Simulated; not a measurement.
# Si2Co2Dy, PBE +U: a self-consistent calculation at fixed positions

Program: an electronic-structure code (development build), plane waves with its own PAW datasets. The cell matches entry 1521867 of the Crystallography Open Database, at 1.036 times its volume per atom.

## Input

Lengths are in Å, energies in eV and positions fractional. Keys for the starting density, mixing and convergence are left out.

```yaml
crystal:
  lattice:
    - [-1.96541212, 1.96541212, 4.93148966]
    - [1.96541212, -1.96541212, 4.93148966]
    - [1.96541212, 1.96541212, -4.93148966]
  atoms:
    - { symbol: Si, position: [0.38, 0.38, 0.0], spin: 0.0 }
    - { symbol: Si, position: [0.62, 0.62, 0.0], spin: 0.0 }
    - { symbol: Co, position: [0.75, 0.25, 0.5], spin: 2.1 }
    - { symbol: Co, position: [0.25, 0.75, 0.5], spin: 2.1 }
    - { symbol: Dy, position: [0.0, 0.0, 0.0], spin: 3.5 }
  symmetry: { detect: false, time_reversal: true }
kpoints:
  mp_grid: { grid: [5, 5, 6], shift: [0.5, 0.5, 0.0] }
magnetization:
  spin_polarized: true
scf:
  occupations: { method: fermi_dirac }
hamiltonian:
  pseudopotentials: { kind: paw }
  xc: pbe
  hubbard:
    projectors: all-electron-ortho-atomic
    sites: [{ species: Co, l: d, u: 5.9, j: 0.82 }]
basis:
  ecutwfc: 420
```

## Result

- Free energy: -22127.6227 eV per cell, -4425.5245 eV per atom (its zero depends on the PAW datasets)
- Energy extrapolated to zero smearing: -22127.5295 eV per cell
- Valence electrons: 62
- k-points at the start of the run: 76
- Spin: collinear
- Total spin moment of the cell: about 4.8 μB

Electrons near each atom are the smooth valence density's integral over a sphere (radii in Å: Si 1.40, Co 1.39, Dy 1.40). The spheres may overlap, only waves up to 11 Å⁻¹ are summed, and the values aren't ionic charges. The spin moments are the program's own, from other spheres that don't overlap.

| Atom | Electrons | Spin moment, μB |
|---|---|---|
| Si 1 | 3.78 | -0.01 |
| Si 2 | 3.78 | -0.01 |
| Co 3 | 16.85 | -1.75 |
| Co 4 | 16.85 | 1.74 |
| Dy 5 | 17.89 | 4.77 |

Long-wave Fourier components of the smooth valence density, as its integral over the cell times exp(-iG·r), in electrons:

| h k l | d, Å | Re | Im |
|---|---|---|---|
| 1 1 -1 | 4.931 | -13.4 | 0.00 |
| 0 1 0 | 3.651 | 11.8 | 0.00 |
| 0 1 -1 | 3.651 | 11.7 | 0.00 |
| 1 0 0 | 3.651 | 11.8 | 0.00 |
| 1 0 -1 | 3.651 | 11.7 | 0.00 |
| 0 0 1 | 2.780 | -10.6 | 0.00 |
| 1 -1 0 | 2.780 | -10.6 | 0.00 |
| 1 2 -2 | 2.522 | 11.6 | 0.00 |
| 1 2 -1 | 2.522 | 11.6 | 0.00 |
| 2 1 -2 | 2.522 | 11.6 | 0.00 |
| 2 1 -1 | 2.522 | 11.6 | 0.00 |
| 2 2 -2 | 2.466 | 32.0 | 0.00 |
| 0 2 -1 | 2.421 | 32.7 | 0.00 |
| 1 1 0 | 2.421 | 32.7 | 0.00 |

This state isn't known to be the ground state. An open f shell has many self-consistent states, and a run often ends in a higher one.
